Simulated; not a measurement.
# Th2Co2, RPBE: a self-consistent calculation at fixed positions

Program: an electronic-structure code (development build), plane waves with its own PAW datasets. The cell matches entry 2310287 of the Crystallography Open Database, at 1.045 times its volume per atom.

## Input

Lengths are in Å, energies in eV and positions fractional. Keys for the starting density, mixing and convergence are left out.

```yaml
crystal:
  lattice:
    - [1.89760446, 5.52030387, 0.0]
    - [1.89760446, -5.52030387, 0.0]
    - [0.0, 0.0, -4.22140884]
  atoms:
    - { symbol: Th, position: [0.136, 0.864, 0.75] }
    - { symbol: Th, position: [0.864, 0.136, 0.25] }
    - { symbol: Co, position: [0.416, 0.584, 0.75] }
    - { symbol: Co, position: [0.584, 0.416, 0.25] }
kpoints:
  mp_grid: { grid: [5, 5, 4], shift: [0.5, 0.5, 0.5] }
magnetization:
  spin_polarized: false
scf:
  occupations: { method: cold, width: 0.1709 }
  lower_state_search: "off"
hamiltonian:
  pseudopotentials: { kind: paw }
  xc: rpbe
basis:
  ecutwfc: 420
```

## Result

- Free energy: -36766.9131 eV per cell, -9191.7283 eV per atom (its zero depends on the PAW datasets)
- Energy extrapolated to zero smearing: -36766.9133 eV per cell
- Valence electrons: 58
- k-points at the start of the run: 18
- Spin: not polarised

Electrons near each atom are the smooth valence density's integral over a sphere (radii in Å: Th 1.40, Co 1.39). The spheres may overlap, only waves up to 11 Å⁻¹ are summed, and the values aren't ionic charges.

| Atom | Electrons |
|---|---|
| Th 1 | 8.60 |
| Th 2 | 8.60 |
| Co 3 | 16.70 |
| Co 4 | 16.70 |

Long-wave Fourier components of the smooth valence density, as its integral over the cell times exp(-iG·r), in electrons:

| h k l | d, Å | Re | Im |
|---|---|---|---|
| 1 -1 0 | 5.520 | 13.0 | 0.00 |
| 0 1 0 | 3.589 | -16.8 | 0.00 |
| 1 0 0 | 3.589 | -16.8 | 0.00 |
| 1 -1 1 | 3.353 | -13.9 | 0.00 |
| 1 -1 -1 | 3.353 | 13.9 | 0.00 |
| 2 -2 0 | 2.760 | -18.7 | 0.00 |
| 0 1 1 | 2.734 | -16.8 | 0.00 |
| 0 1 -1 | 2.734 | 16.8 | 0.00 |
| 1 0 1 | 2.734 | 16.8 | 0.00 |
| 1 0 -1 | 2.734 | -16.8 | 0.00 |
| 1 -2 0 | 2.642 | -4.38 | 0.00 |
| 2 -1 0 | 2.642 | -4.38 | 0.00 |
| 2 -2 1 | 2.310 | -19.3 | 0.00 |
| 2 -2 -1 | 2.310 | 19.3 | 0.00 |

This state isn't known to be the ground state.
